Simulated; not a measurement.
# Mo2Cr4, a composed functional: a self-consistent calculation at fixed positions

Program: an electronic-structure code (development build), plane waves with its own PAW datasets. The cell is a known structure type with other elements put in, then strained and with its atoms displaced. It was generated, and needn't be a real material.

## Input

Lengths are in Å, energies in eV and positions fractional. Keys for the starting density, mixing and convergence are left out.

```yaml
crystal:
  lattice:
    - [0.039699, 3.672852, 3.707001]
    - [3.440102, 0.070112, 3.676587]
    - [3.339609, 3.541946, 0.170605]
  atoms:
    - { symbol: Mo, position: [0.011751, 0.950312, 0.045844] }
    - { symbol: Mo, position: [0.255854, 0.219342, 0.262525] }
    - { symbol: Cr, position: [0.584212, 0.627789, 0.670188] }
    - { symbol: Cr, position: [0.117246, 0.628547, 0.624806] }
    - { symbol: Cr, position: [0.664074, 0.62185, 0.10719] }
    - { symbol: Cr, position: [0.630748, 0.111103, 0.645771] }
kpoints:
  mp_grid: { grid: [3, 3, 3], shift: [0, 0, 0] }
magnetization:
  spin_polarized: false
scf:
  occupations: { method: methfessel_paxton, width: 0.1016 }
hamiltonian:
  pseudopotentials: { kind: paw }
  xc:
    exchange: hjs_pbesol
    correlation: pbesol
    exx: { coeff: 0.232, omega: 0.237 }
basis:
  ecutwfc: 420
```

## Result

The hybrid ran on the mesh above. Its free energy and density were then corrected to a 5×5×5 mesh, by adding the change that a PBEsol run showed between the two meshes.

- Free energy: -23245.4646 eV per cell, -3874.2441 eV per atom (its zero depends on the PAW datasets)
- Valence electrons: 84
- k-points at the start of the run: 14
- Spin: not polarised

Electrons near each atom are the smooth valence density's integral over a sphere (radii in Å: Mo 1.40, Cr 1.40). The spheres may overlap, only waves up to 11 Å⁻¹ are summed, and the values aren't ionic charges.

| Atom | Electrons |
|---|---|
| Mo 1 | 12.47 |
| Mo 2 | 12.42 |
| Cr 3 | 13.75 |
| Cr 4 | 13.83 |
| Cr 5 | 13.89 |
| Cr 6 | 13.79 |

Long-wave Fourier components of the smooth valence density, as its integral over the cell times exp(-iG·r), in electrons:

| h k l | d, Å | Re | Im |
|---|---|---|---|
| 1 1 1 | 4.156 | -7.47 | -5.31 |
| 1 0 0 | 4.094 | -5.10 | 5.15 |
| 0 1 0 | 4.059 | -3.54 | 9.91 |
| 0 0 1 | 3.902 | -2.55 | 6.75 |
| 1 1 0 | 3.600 | -0.84 | 1.30 |
| 1 0 1 | 3.568 | -1.71 | -2.14 |
| 0 1 1 | 3.368 | -4.09 | -0.41 |
| 2 1 1 | 2.609 | 12.6 | -6.94 |
| 1 2 1 | 2.511 | 11.9 | 2.97 |
| 1 -1 0 | 2.473 | 10.9 | -3.17 |
| 0 1 -1 | 2.465 | 10.7 | 5.94 |
| 1 1 2 | 2.426 | 11.6 | -0.83 |
| 1 0 -1 | 2.410 | 10.8 | 8.64 |
| 2 2 1 | 2.212 | 19.4 | -11.5 |

This state isn't known to be the ground state.
